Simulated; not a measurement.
# Lu4P8, r2SCAN: a self-consistent calculation at fixed positions

Program: an electronic-structure code (development build), plane waves with its own PAW datasets. The cell is a known structure type with other elements put in, then strained and with its atoms displaced. It was generated, and needn't be a real material.

## Input

Lengths are in Å, energies in eV and positions fractional. Keys for the starting density, mixing and convergence are left out.

```yaml
crystal:
  lattice:
    - [6.705544, 0.001237, 0.000913]
    - [0.000669, 3.6256, 0.000241]
    - [0.00123, 0.0006, 9.0289]
  atoms:
    - { symbol: Lu, position: [0.291696, 0.247528, 0.16548] }
    - { symbol: Lu, position: [0.222843, 0.748214, 0.65791] }
    - { symbol: Lu, position: [0.780514, 0.256517, 0.339339] }
    - { symbol: Lu, position: [0.722711, 0.761315, 0.838132] }
    - { symbol: P, position: [0.908631, 0.246529, 0.652651] }
    - { symbol: P, position: [0.596665, 0.749792, 0.147173] }
    - { symbol: P, position: [0.406148, 0.255373, 0.86057] }
    - { symbol: P, position: [0.091332, 0.743065, 0.352707] }
    - { symbol: P, position: [0.908108, 0.244278, 0.034761] }
    - { symbol: P, position: [0.614987, 0.757296, 0.549593] }
    - { symbol: P, position: [0.394196, 0.252279, 0.462007] }
    - { symbol: P, position: [0.10521, 0.768331, 0.960281] }
kpoints:
  mp_grid: { grid: [3, 5, 2], shift: [0.5, 0.5, 0.0] }
magnetization:
  spin_polarized: false
scf:
  occupations: { method: cold, width: 0.0266 }
  lower_state_search: "off"
hamiltonian:
  pseudopotentials: { kind: paw }
  xc: r2scan
basis:
  ecutwfc: 500
```

## Result

- Free energy: -65059.0465 eV per cell, -5421.5872 eV per atom (its zero depends on the PAW datasets)
- Energy extrapolated to zero smearing: -65059.0464 eV per cell
- Valence electrons: 140
- k-points at the start of the run: 16
- Spin: not polarised

Electrons near each atom are the smooth valence density's integral over a sphere (radii in Å: Lu 1.40, P 1.39). The spheres may overlap, only waves up to 11 Å⁻¹ are summed, and the values aren't ionic charges.

| Atom | Electrons |
|---|---|
| Lu 1 | 23.02 |
| Lu 2 | 23.00 |
| Lu 3 | 22.99 |
| Lu 4 | 23.05 |
| P 5 | 4.51 |
| P 6 | 4.51 |
| P 7 | 4.47 |
| P 8 | 4.49 |
| P 9 | 4.65 |
| P 10 | 4.56 |
| P 11 | 4.57 |
| P 12 | 4.65 |

Long-wave Fourier components of the smooth valence density, as its integral over the cell times exp(-iG·r), in electrons:

| h k l | d, Å | Re | Im |
|---|---|---|---|
| 0 0 1 | 9.029 | -0.72 | -0.11 |
| 1 0 0 | 6.705 | -1.13 | 0.32 |
| 1 0 1 | 5.384 | -6.00 | 1.98 |
| 1 0 -1 | 5.383 | -4.81 | -0.63 |
| 0 0 2 | 4.514 | -29.2 | 0.06 |
| 1 0 2 | 3.745 | -58.0 | 1.59 |
| 1 0 -2 | 3.744 | 60.0 | -2.36 |
| 0 1 0 | 3.626 | 0.97 | -0.06 |
| 0 1 1 | 3.365 | -55.6 | 1.40 |
| 0 1 -1 | 3.364 | 58.8 | -1.56 |
| 2 0 0 | 3.353 | -61.5 | 3.53 |
| 1 1 0 | 3.190 | -0.28 | 1.75 |
| 1 -1 0 | 3.189 | -0.21 | -0.66 |
| 2 0 1 | 3.143 | 21.0 | 0.00 |

This state isn't known to be the ground state.
